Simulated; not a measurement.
# BaSb3Al2, a composed functional: a self-consistent calculation at fixed positions

Program: an electronic-structure code (development build), plane waves with its own PAW datasets. The cell is a known structure type with other elements put in, then strained and with its atoms displaced. It was generated, and needn't be a real material.

## Input

Lengths are in Å, energies in eV and positions fractional. Keys for the starting density, mixing and convergence are left out.

```yaml
crystal:
  lattice:
    - [6.422385, -0.023046, 0.015577]
    - [-3.231151, 5.571379, -0.112553]
    - [0.010711, -0.083181, 4.380675]
  atoms:
    - { symbol: Ba, position: [0.039246, 0.006689, 0.025403] }
    - { symbol: Sb, position: [0.52756, 0.027745, 0.499769] }
    - { symbol: Sb, position: [0.514727, 0.496806, 0.50271] }
    - { symbol: Sb, position: [0.000172, 0.475851, 0.47264] }
    - { symbol: Al, position: [0.660655, 0.325747, 0.010066] }
    - { symbol: Al, position: [0.352067, 0.669765, 0.98576] }
kpoints:
  mp_grid: { grid: [2, 2, 3], shift: [0, 0, 0] }
magnetization:
  spin_polarized: false
scf:
  occupations: { method: cold, width: 0.1607 }
hamiltonian:
  pseudopotentials: { kind: paw }
  xc:
    exchange: hjs_pbesol
    correlation: pbesol
    exx: { coeff: 0.175, omega: 0.171 }
basis:
  ecutwfc: 420
```

## Result

The hybrid ran on the mesh above. Its free energy and density were then corrected to a 3×3×4 mesh, by adding the change that a PBEsol run showed between the two meshes.

- Free energy: -26214.6384 eV per cell, -4369.1064 eV per atom (its zero depends on the PAW datasets)
- Valence electrons: 61
- k-points at the start of the run: 8
- Spin: not polarised

Electrons near each atom are the smooth valence density's integral over a sphere (radii in Å: Ba 1.40, Sb 1.40, Al 1.40). The spheres may overlap, only waves up to 11 Å⁻¹ are summed, and the values aren't ionic charges.

| Atom | Electrons |
|---|---|
| Ba 1 | 7.35 |
| Sb 2 | 13.21 |
| Sb 3 | 13.18 |
| Sb 4 | 13.18 |
| Al 5 | 2.11 |
| Al 6 | 1.95 |

Long-wave Fourier components of the smooth valence density, as its integral over the cell times exp(-iG·r), in electrons:

| h k l | d, Å | Re | Im |
|---|---|---|---|
| 1 -1 0 | 5.578 | -7.51 | -0.84 |
| 0 1 0 | 5.557 | -7.47 | -4.64 |
| 1 0 0 | 5.544 | -7.73 | 1.68 |
| 0 0 1 | 4.378 | -25.6 | -2.67 |
| 0 1 -1 | 3.504 | 13.8 | 2.41 |
| 1 -1 1 | 3.483 | 13.2 | -0.03 |
| 1 0 -1 | 3.461 | 13.1 | -1.06 |
| 1 0 1 | 3.411 | 12.8 | -6.06 |
| 1 -1 -1 | 3.406 | 12.9 | -2.35 |
| 0 1 1 | 3.378 | 12.6 | 3.92 |
| 1 -2 0 | 3.219 | -4.70 | -3.90 |
| 2 -1 0 | 3.211 | -4.69 | 0.03 |
| 1 1 0 | 3.199 | -4.01 | 0.01 |
| 2 -2 0 | 2.789 | 26.7 | -5.43 |

This state isn't known to be the ground state.
